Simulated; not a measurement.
# BeNi, PBE0: a self-consistent calculation at fixed positions

Program: an electronic-structure code (development build), plane waves with its own PAW datasets. The cell is a known structure type with other elements put in, at an estimated volume. It was generated, and needn't be a real material.

## Input

Lengths are in Å, energies in eV and positions fractional. Keys for the starting density, mixing and convergence are left out.

```yaml
crystal:
  lattice:
    - [2.65925, 0.0, 0.0]
    - [0.0, 2.65925, 0.0]
    - [0.0, 0.0, 2.65925]
  atoms:
    - { symbol: Be, position: [0.0, 0.0, 0.0] }
    - { symbol: Ni, position: [0.5, 0.5, 0.5] }
kpoints:
  mp_grid: { grid: [5, 5, 5], shift: [0, 0, 0] }
magnetization:
  spin_polarized: false
scf:
  occupations: { method: fermi_dirac }
hamiltonian:
  pseudopotentials: { kind: paw }
  xc: pbe0
basis:
  ecutwfc: 420
```

## Result

The hybrid ran on the mesh above. Its free energy and density were then corrected to a 7×7×7 mesh, by adding the change that a PBE run showed between the two meshes.

- Free energy: -5931.6021 eV per cell, -2965.8011 eV per atom (its zero depends on the PAW datasets)
- Valence electrons: 20
- k-points at the start of the run: 10
- Spin: not polarised

Electrons near each atom are the smooth valence density's integral over a sphere (radii in Å: Be 1.31, Ni 1.38). The spheres may overlap, only waves up to 11 Å⁻¹ are summed, and the values aren't ionic charges.

| Atom | Electrons |
|---|---|
| Be 1 | 2.23 |
| Ni 2 | 18.08 |

Long-wave Fourier components of the smooth valence density, as its integral over the cell times exp(-iG·r), in electrons:

| h k l | d, Å | Re | Im |
|---|---|---|---|
| 0 0 1 | 2.659 | -12.4 | 0.00 |
| 0 1 0 | 2.659 | -12.4 | 0.00 |
| 1 0 0 | 2.659 | -12.4 | 0.00 |
| 0 1 1 | 1.880 | 9.93 | 0.00 |
| 0 1 -1 | 1.880 | 9.93 | 0.00 |
| 1 0 1 | 1.880 | 9.93 | 0.00 |
| 1 0 -1 | 1.880 | 9.93 | 0.00 |
| 1 1 0 | 1.880 | 9.93 | 0.00 |
| 1 -1 0 | 1.880 | 9.93 | 0.00 |
| 1 1 1 | 1.535 | -8.14 | 0.00 |
| 1 1 -1 | 1.535 | -8.14 | 0.00 |
| 1 -1 1 | 1.535 | -8.14 | 0.00 |
| 1 -1 -1 | 1.535 | -8.14 | 0.00 |
| 0 0 2 | 1.330 | 6.61 | 0.00 |

This state isn't known to be the ground state.
